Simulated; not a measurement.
# Eu3NdBi2, PBE: a self-consistent calculation at fixed positions

Program: an electronic-structure code (development build), plane waves with its own PAW datasets. The cell is a known structure type with other elements put in, then strained and with its atoms displaced. It was generated, and needn't be a real material.

## Input

Lengths are in Å, energies in eV and positions fractional. Keys for the starting density, mixing and convergence are left out.

```yaml
crystal:
  lattice:
    - [2.70489, 4.68484, -0.012015]
    - [-2.713705, 4.689929, 0.001542]
    - [-0.021594, -0.009631, 8.637278]
  atoms:
    - { symbol: Eu, position: [0.323608, 0.336532, 0.646079], spin: 7.0 }
    - { symbol: Eu, position: [0.644628, 0.684155, 0.347747], spin: 7.0 }
    - { symbol: Eu, position: [0.990352, 0.010319, 0.494373], spin: 7.0 }
    - { symbol: Nd, position: [0.999055, 0.000814, 7.0e-05], spin: 3.0 }
    - { symbol: Bi, position: [0.330575, 0.343875, 0.250853] }
    - { symbol: Bi, position: [0.659845, 0.679477, 0.748989] }
kpoints:
  mp_grid: { grid: [4, 4, 2], shift: [0.0, 0.0, 0.0] }
magnetization:
  spin_polarized: true
scf:
  occupations: { method: fermi_dirac }
hamiltonian:
  pseudopotentials: { kind: paw }
  xc: pbe
basis:
  ecutwfc: 420
```

## Result

- Free energy: -58426.9115 eV per cell, -9737.8186 eV per atom (its zero depends on the PAW datasets)
- Energy extrapolated to zero smearing: -58426.7709 eV per cell
- Valence electrons: 95
- k-points at the start of the run: 20
- Spin: collinear
- Total spin moment of the cell: about 26.8 μB

Electrons near each atom are the smooth valence density's integral over a sphere (radii in Å: Eu 1.40, Nd 1.40, Bi 1.40). The spheres may overlap, only waves up to 11 Å⁻¹ are summed, and the values aren't ionic charges. The spin moments are the program's own, from other spheres that don't overlap.

| Atom | Electrons | Spin moment, μB |
|---|---|---|
| Eu 1 | 14.88 | 6.99 |
| Eu 2 | 14.89 | 6.99 |
| Eu 3 | 14.90 | 7.20 |
| Nd 4 | 11.47 | 3.88 |
| Bi 5 | 12.95 | -0.09 |
| Bi 6 | 12.94 | -0.09 |

Long-wave Fourier components of the smooth valence density, as its integral over the cell times exp(-iG·r), in electrons:

| h k l | d, Å | Re | Im |
|---|---|---|---|
| 0 0 1 | 8.637 | -21.8 | -0.92 |
| 0 1 0 | 4.695 | -0.35 | 0.71 |
| 1 0 0 | 4.688 | -2.62 | -0.90 |
| 1 1 0 | 4.687 | -1.56 | -0.02 |
| 0 0 2 | 4.319 | -7.28 | 0.57 |
| 0 1 1 | 4.131 | 2.69 | 0.54 |
| 1 0 -1 | 4.129 | 6.08 | -0.43 |
| 1 1 -1 | 4.124 | 2.86 | 1.68 |
| 0 1 -1 | 4.120 | 4.42 | 0.73 |
| 1 1 1 | 4.116 | 5.49 | -1.68 |
| 1 0 1 | 4.111 | 3.00 | 1.22 |
| 1 0 -2 | 3.185 | 45.4 | 1.40 |
| 0 1 2 | 3.184 | 11.2 | -0.22 |
| 1 1 -2 | 3.180 | 11.9 | -1.07 |

This state isn't known to be the ground state. An open f shell has many self-consistent states, and a run often ends in a higher one.
